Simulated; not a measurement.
# Pt2Gd, PBE: a self-consistent calculation at fixed positions

Program: an electronic-structure code (development build), plane waves with its own PAW datasets. The cell is a known structure type with other elements put in, at an estimated volume. It was generated, and needn't be a real material.

## Input

Lengths are in Å, energies in eV and positions fractional. Keys for the starting density, mixing and convergence are left out.

```yaml
crystal:
  lattice:
    - [0.0, 4.270673, 0.0]
    - [4.270673, 0.0, 0.0]
    - [2.135337, 2.135337, -4.971982]
  atoms:
    - { symbol: Pt, position: [0.75, 0.25, 0.5] }
    - { symbol: Pt, position: [0.25, 0.75, 0.5] }
    - { symbol: Gd, position: [0.0, 0.0, 0.0] }
kpoints:
  mp_grid: { grid: [5, 5, 4], shift: [0.5, 0.5, 0.0] }
magnetization:
  spin_polarized: false
scf:
  occupations: { method: fermi_dirac, width: 0.056 }
  lower_state_search: "off"
hamiltonian:
  pseudopotentials: { kind: paw }
  xc: pbe
basis:
  ecutwfc: 420
```

## Result

- Free energy: -34371.5885 eV per cell, -11457.1962 eV per atom (its zero depends on the PAW datasets)
- Energy extrapolated to zero smearing: -34371.4895 eV per cell
- Valence electrons: 54
- k-points at the start of the run: 33
- Spin: not polarised

Electrons near each atom are the smooth valence density's integral over a sphere (radii in Å: Pt 1.40, Gd 1.40). The spheres may overlap, only waves up to 11 Å⁻¹ are summed, and the values aren't ionic charges.

| Atom | Electrons |
|---|---|
| Pt 1 | 16.68 |
| Pt 2 | 16.68 |
| Gd 3 | 15.67 |

Long-wave Fourier components of the smooth valence density, as the integral over the cell of the density times exp(-iG·r), in electrons:

| h k l | d, Å | Re | Im |
|---|---|---|---|
| 0 0 1 | 4.972 | -15.7 | 0.00 |
| 0 1 1 | 3.924 | 12.7 | 0.00 |
| 1 0 1 | 3.924 | 12.7 | 0.00 |
| 0 1 0 | 3.924 | 12.7 | 0.00 |
| 1 0 0 | 3.924 | 12.7 | 0.00 |
| 1 1 1 | 3.020 | -11.1 | 0.00 |
| 1 -1 0 | 3.020 | -11.1 | 0.00 |
| 0 1 2 | 2.619 | 9.29 | 0.00 |
| 0 1 -1 | 2.619 | 9.29 | 0.00 |
| 1 0 2 | 2.619 | 9.29 | 0.00 |
| 1 0 -1 | 2.619 | 9.29 | 0.00 |
| 1 1 0 | 2.581 | 27.7 | 0.00 |
| 1 1 2 | 2.581 | 27.7 | 0.00 |
| 1 -1 1 | 2.581 | 27.7 | 0.00 |

A later search on this cell and these settings reached a state 1.8 meV per atom lower, so the state above isn't the ground state. Spin polarisation was switched off, and a magnetic state may lie much lower.
